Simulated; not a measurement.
# O6Pd, a composed functional: a self-consistent calculation at fixed positions

Program: an electronic-structure code (development build), plane waves with its own PAW datasets. The system is an isolated atom, molecule or cluster in a periodic box.

## Input

Lengths are in Å, energies in eV and positions fractional. Keys for the starting density, mixing and convergence are left out.

```yaml
crystal:
  lattice:
    - [12.975295, 0.0, 0.0]
    - [0.0, 12.975295, 0.0]
    - [0.0, 0.0, 12.975295]
  atoms:
    - { symbol: O, position: [0.50332517, 0.49667483, 0.337066674] }
    - { symbol: O, position: [0.662933326, 0.49667483, 0.49667483] }
    - { symbol: O, position: [0.50332517, 0.337066674, 0.49667483] }
    - { symbol: Pd, position: [0.5, 0.5, 0.5], spin: 1 }
    - { symbol: O, position: [0.337066674, 0.50332517, 0.50332517] }
    - { symbol: O, position: [0.49667483, 0.662933326, 0.50332517] }
    - { symbol: O, position: [0.49667483, 0.50332517, 0.662933326] }
kpoints:
  mp_grid: { grid: [1, 1, 1], shift: [0.0, 0.0, 0.0] }
magnetization:
  spin_polarized: true
scf:
  occupations: { method: gaussian, width: 0.0564 }
hamiltonian:
  pseudopotentials: { kind: paw }
  xc:
    exchange: { pbe: { weight: 1.0, kappa: 1.048, mu: 0.1123 } }
    correlation: lda
basis:
  ecutwfc: 420
```

## Result

- Free energy: -10316.1777 eV per cell, -1473.7397 eV per atom (its zero depends on the PAW datasets)
- Energy extrapolated to zero smearing: -10316.1763 eV per cell
- Valence electrons: 54
- k-points at the start of the run: 1
- Spin: collinear
- Total spin moment of the cell: about 8.0 μB

Electrons near each atom are the smooth valence density's integral over a sphere (radii in Å: O 0.95, Pd 1.40). The spheres may overlap, only waves up to 11 Å⁻¹ are summed, and the values aren't ionic charges. The spin moments are the program's own, from other spheres that don't overlap.

| Atom | Electrons | Spin moment, μB |
|---|---|---|
| O 1 | 5.17 | 1.11 |
| O 2 | 5.17 | 1.11 |
| O 3 | 5.17 | 1.11 |
| Pd 4 | 17.16 | 0.43 |
| O 5 | 5.17 | 1.11 |
| O 6 | 5.17 | 1.11 |
| O 7 | 5.17 | 1.11 |

Long-wave Fourier components of the smooth valence density, as its integral over the cell times exp(-iG·r), in electrons:

| h k l | d, Å | Re | Im |
|---|---|---|---|
| 0 0 1 | 12.975 | -47.1 | 0.00 |
| 0 1 0 | 12.975 | -47.1 | 0.00 |
| 1 0 0 | 12.975 | -47.1 | 0.00 |
| 0 1 1 | 9.175 | 40.0 | 0.00 |
| 0 1 -1 | 9.175 | 40.8 | 0.00 |
| 1 0 1 | 9.175 | 40.8 | 0.00 |
| 1 0 -1 | 9.175 | 40.0 | 0.00 |
| 1 1 0 | 9.175 | 40.8 | 0.00 |
| 1 -1 0 | 9.175 | 40.0 | 0.00 |
| 1 1 1 | 7.491 | -34.4 | 0.00 |
| 1 1 -1 | 7.491 | -34.4 | 0.00 |
| 1 -1 1 | 7.491 | -34.4 | 0.00 |
| 1 -1 -1 | 7.491 | -32.7 | 0.00 |
| 0 0 2 | 6.488 | 33.0 | 0.00 |

This state isn't known to be the ground state.
